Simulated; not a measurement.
# LiGeAl, PBE: a self-consistent calculation at fixed positions

Program: an electronic-structure code (development build), plane waves with its own PAW datasets. The cell is a crystal's, with a point defect. It was generated, and needn't be a real material.

## Input

Lengths are in Å, energies in eV and positions fractional. Keys for the starting density, mixing and convergence are left out.

```yaml
crystal:
  lattice:
    - [-0.003194, 3.027368, 2.986225]
    - [2.979374, -0.001066, 2.984096]
    - [2.973577, 3.019442, 0.004731]
  atoms:
    - { symbol: Li, position: [0.545532, 0.502387, 0.516479] }
    - { symbol: Ge, position: [0.746936, 0.712453, 0.768695] }
    - { symbol: Al, position: [0.213425, 0.304815, 0.248513] }
kpoints:
  mp_grid: { grid: [5, 5, 5], shift: [0.5, 0.0, 0.0] }
magnetization:
  spin_polarized: false
scf:
  occupations: { method: fermi_dirac }
  lower_state_search: "off"
hamiltonian:
  pseudopotentials: { kind: paw }
  xc: pbe
basis:
  ecutwfc: 420
```

## Result

- Free energy: -5036.7520 eV per cell, -1678.9173 eV per atom (its zero depends on the PAW datasets)
- Energy extrapolated to zero smearing: -5036.7295 eV per cell
- Valence electrons: 20
- k-points at the start of the run: 63
- Spin: not polarised

Electrons near each atom are the smooth valence density's integral over a sphere (radii in Å: Li 1.40, Ge 1.40, Al 1.40). The spheres may overlap, only waves up to 11 Å⁻¹ are summed, and the values aren't ionic charges.

| Atom | Electrons |
|---|---|
| Li 1 | 3.27 |
| Ge 2 | 12.89 |
| Al 3 | 1.85 |

Long-wave Fourier components of the smooth valence density, as the integral over the cell of the density times exp(-iG·r), in electrons:

| h k l | d, Å | Re | Im |
|---|---|---|---|
| 1 0 0 | 3.463 | -1.94 | 10.3 |
| 0 1 0 | 3.460 | -4.79 | 9.45 |
| 1 1 1 | 3.458 | -0.33 | -8.74 |
| 0 0 1 | 3.451 | -0.77 | 9.80 |
| 1 0 1 | 3.024 | -8.34 | 0.08 |
| 1 1 0 | 2.983 | -7.93 | -2.95 |
| 0 1 1 | 2.978 | -8.06 | -1.20 |
| 2 1 1 | 2.126 | 8.56 | 0.23 |
| 1 -1 0 | 2.125 | 8.86 | -2.07 |
| 0 1 -1 | 2.121 | 8.61 | 2.77 |
| 1 1 2 | 2.119 | 8.77 | -0.56 |
| 1 2 1 | 2.108 | 8.35 | 2.14 |
| 1 0 -1 | 2.107 | 8.85 | 0.74 |
| 2 0 1 | 1.821 | -1.53 | -5.94 |

This state isn't known to be the ground state.
